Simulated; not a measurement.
# NY, a composed functional: a self-consistent calculation at fixed positions

Program: an electronic-structure code (development build), plane waves with its own PAW datasets. The cell matches entry 1538753 of the Crystallography Open Database, at 1.042 times its volume per atom.

## Input

Lengths are in Å, energies in eV and positions fractional. Keys for the starting density, mixing and convergence are left out.

```yaml
crystal:
  lattice:
    - [0.0, 2.480885, 2.480885]
    - [2.480885, 0.0, 2.480885]
    - [2.480885, 2.480885, 0.0]
  atoms:
    - { symbol: "N", position: [0.0, 0.0, 0.0] }
    - { symbol: "Y", position: [0.5, 0.5, 0.5] }
kpoints:
  mp_grid: { grid: [4, 4, 4], shift: [0, 0, 0] }
magnetization:
  spin_polarized: false
scf:
  occupations: { method: cold, width: 0.0506 }
hamiltonian:
  pseudopotentials: { kind: paw }
  xc:
    exchange: pbe
    correlation: pbe
    exx: [{ coeff: 0.288, omega: 0.978 }, { coeff: 0.093 }]
basis:
  ecutwfc: 420
```

## Result

The hybrid ran on the mesh above. Its free energy and density were then corrected to a 6×6×6 mesh, by adding the change that a PBE run showed between the two meshes.

- Free energy: -4238.4299 eV per cell, -2119.2149 eV per atom (its zero depends on the PAW datasets)
- Valence electrons: 16
- k-points at the start of the run: 8
- Spin: not polarised

Electrons near each atom are the smooth valence density's integral over a sphere (radii in Å: N 1.02, Y 1.40). The spheres may overlap, only waves up to 11 Å⁻¹ are summed, and the values aren't ionic charges.

| Atom | Electrons |
|---|---|
| N 1 | 4.82 |
| Y 2 | 8.94 |

Long-wave Fourier components of the smooth valence density, as its integral over the cell times exp(-iG·r), in electrons:

| h k l | d, Å | Re | Im |
|---|---|---|---|
| 0 0 1 | 2.865 | -1.60 | 0.00 |
| 0 1 0 | 2.865 | -1.60 | 0.00 |
| 1 0 0 | 2.865 | -1.60 | 0.00 |
| 1 1 1 | 2.865 | -1.60 | 0.00 |
| 0 1 1 | 2.481 | 7.05 | 0.00 |
| 1 0 1 | 2.481 | 7.05 | 0.00 |
| 1 1 0 | 2.481 | 7.05 | 0.00 |
| 0 1 -1 | 1.754 | 3.56 | 0.00 |
| 1 0 -1 | 1.754 | 3.56 | 0.00 |
| 1 1 2 | 1.754 | 3.56 | 0.00 |
| 1 2 1 | 1.754 | 3.56 | 0.00 |
| 1 -1 0 | 1.754 | 3.56 | 0.00 |
| 2 1 1 | 1.754 | 3.56 | 0.00 |
| 0 1 2 | 1.496 | -0.32 | 0.00 |

This state isn't known to be the ground state.
